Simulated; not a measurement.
# Ir4As4S4, a composed functional: a self-consistent calculation at fixed positions

Program: an electronic-structure code (development build), plane waves with its own PAW datasets. The cell is a slab in vacuum. It was generated, and needn't be a real material.

## Input

Lengths are in Å, energies in eV and positions fractional. Keys for the starting density, mixing and convergence are left out.

```yaml
crystal:
  lattice:
    - [5.595371, 0.0, 0.0]
    - [-0.182501, 5.971975, 0.0]
    - [0.0, 0.0, 14.785203]
  atoms:
    - { symbol: Ir, position: [0.983011, 0.768217, 0.290021] }
    - { symbol: Ir, position: [0.498913, 0.29634, 0.286608] }
    - { symbol: Ir, position: [0.497212, 0.747536, 0.099658] }
    - { symbol: Ir, position: [0.991292, 0.271856, 0.10104] }
    - { symbol: As, position: [0.615015, 0.133128, 0.142307] }
    - { symbol: As, position: [0.125589, 0.887693, 0.049713] }
    - { symbol: As, position: [0.118883, 0.163461, 0.243467] }
    - { symbol: As, position: [0.613526, 0.909506, 0.332779] }
    - { symbol: S, position: [0.370246, 0.368062, 0.055904] }
    - { symbol: S, position: [0.866502, 0.643263, 0.144705] }
    - { symbol: S, position: [0.885017, 0.394628, 0.335798] }
    - { symbol: S, position: [0.383842, 0.642203, 0.245216] }
kpoints:
  mp_grid: { grid: [3, 3, 1], shift: [0.5, 0.5, 0.0] }
magnetization:
  spin_polarized: false
scf:
  occupations: { method: fermi_dirac }
  lower_state_search: "off"
hamiltonian:
  pseudopotentials: { kind: paw }
  xc: { exchange: r2scan, correlation: pbe }
basis:
  ecutwfc: 500
```

## Result

- Free energy: -70867.6332 eV per cell, -5905.6361 eV per atom (its zero depends on the PAW datasets)
- Energy extrapolated to zero smearing: -70867.6108 eV per cell
- Valence electrons: 152
- k-points at the start of the run: 5
- Spin: not polarised

Electrons near each atom are the smooth valence density's integral over a sphere (radii in Å: Ir 1.40, As 1.40, S 1.32). The spheres may overlap, only waves up to 11 Å⁻¹ are summed, and the values aren't ionic charges.

| Atom | Electrons |
|---|---|
| Ir 1 | 16.11 |
| Ir 2 | 16.33 |
| Ir 3 | 16.24 |
| Ir 4 | 16.33 |
| As 5 | 14.48 |
| As 6 | 14.12 |
| As 7 | 14.51 |
| As 8 | 14.22 |
| S 9 | 5.54 |
| S 10 | 5.62 |
| S 11 | 5.52 |
| S 12 | 5.66 |

Long-wave Fourier components of the smooth valence density, as the integral over the cell of the density times exp(-iG·r), in electrons:

| h k l | d, Å | Re | Im |
|---|---|---|---|
| 0 0 1 | 14.785 | 41.5 | -112 |
| 0 0 2 | 7.393 | -35.5 | -30.0 |
| 0 1 0 | 5.972 | 19.3 | -3.88 |
| 1 0 0 | 5.593 | -1.03 | 1.04 |
| 0 1 1 | 5.537 | -1.22 | -14.6 |
| 0 1 -1 | 5.537 | 12.4 | 11.4 |
| 1 0 1 | 5.231 | 9.77 | -7.72 |
| 1 0 -1 | 5.231 | -0.65 | -13.6 |
| 0 0 3 | 4.928 | 18.7 | -9.90 |
| 0 1 2 | 4.646 | -9.60 | 8.01 |
| 0 1 -2 | 4.646 | 6.25 | 13.2 |
| 1 0 2 | 4.460 | -2.97 | -9.60 |
| 1 0 -2 | 4.460 | 10.1 | -4.88 |
| 1 -1 0 | 4.146 | 1.68 | 1.85 |

This state isn't known to be the ground state.
